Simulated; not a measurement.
# B2Au2Yb2, a composed functional: a self-consistent calculation at fixed positions

Program: an electronic-structure code (development build), plane waves with its own PAW datasets. The cell is a known structure type with other elements put in, then strained and with its atoms displaced. It was generated, and needn't be a real material.

## Input

Lengths are in Å, energies in eV and positions fractional. Keys for the starting density, mixing and convergence are left out.

```yaml
crystal:
  lattice:
    - [-2.074829, 3.218524, 3.369749]
    - [4.259341, -0.048187, 0.108385]
    - [1.997864, 3.388619, -3.572204]
  atoms:
    - { symbol: B, position: [0.640997, 0.409097, 0.907051] }
    - { symbol: B, position: [0.073917, 0.359433, 0.316801] }
    - { symbol: Au, position: [0.222963, 0.938983, 0.266421] }
    - { symbol: Au, position: [0.831704, 0.064374, 0.747969] }
    - { symbol: Yb, position: [0.634121, 0.635499, 0.30082] }
    - { symbol: Yb, position: [0.166754, 0.745438, 0.772911] }
kpoints:
  mp_grid: { grid: [4, 5, 4], shift: [0.5, 0.5, 0.5] }
magnetization:
  spin_polarized: false
scf:
  occupations: { method: fermi_dirac }
  lower_state_search: "off"
hamiltonian:
  pseudopotentials: { kind: paw }
  xc: { exchange: { pbe: 0.25, slater: 0.75 }, correlation: pbe }
basis:
  ecutwfc: 420
```

## Result

- Free energy: -53145.5491 eV per cell, -8857.5915 eV per atom (its zero depends on the PAW datasets)
- Energy extrapolated to zero smearing: -53145.4179 eV per cell
- Valence electrons: 92
- k-points at the start of the run: 40
- Spin: not polarised

Electrons near each atom are the smooth valence density's integral over a sphere (radii in Å: B 1.15, Au 1.40, Yb 1.40). The spheres may overlap, only waves up to 11 Å⁻¹ are summed, and the values aren't ionic charges.

| Atom | Electrons |
|---|---|
| B 1 | 2.35 |
| B 2 | 2.54 |
| Au 3 | 18.17 |
| Au 4 | 18.05 |
| Yb 5 | 22.19 |
| Yb 6 | 22.38 |

Long-wave Fourier components of the smooth valence density, as its integral over the cell times exp(-iG·r), in electrons:

| h k l | d, Å | Re | Im |
|---|---|---|---|
| 0 0 1 | 4.964 | -4.35 | 0.09 |
| 1 0 0 | 4.672 | 7.42 | -3.44 |
| 0 1 0 | 3.725 | 10.0 | 29.6 |
| 1 -1 0 | 3.609 | 0.58 | -8.26 |
| 1 -1 -1 | 3.561 | 7.82 | 25.9 |
| 0 1 1 | 3.542 | 5.97 | 8.55 |
| 1 0 -1 | 3.517 | 1.03 | -26.3 |
| 1 0 1 | 3.298 | 5.69 | 18.1 |
| 0 1 -1 | 2.621 | -1.80 | -11.0 |
| 1 -1 1 | 2.533 | -17.0 | -24.5 |
| 1 1 0 | 2.508 | 23.4 | -9.71 |
| 1 -1 -2 | 2.484 | -2.50 | 0.69 |
| 0 0 2 | 2.482 | -44.5 | 15.8 |
| 0 1 2 | 2.436 | -19.4 | -26.8 |

This state isn't known to be the ground state.
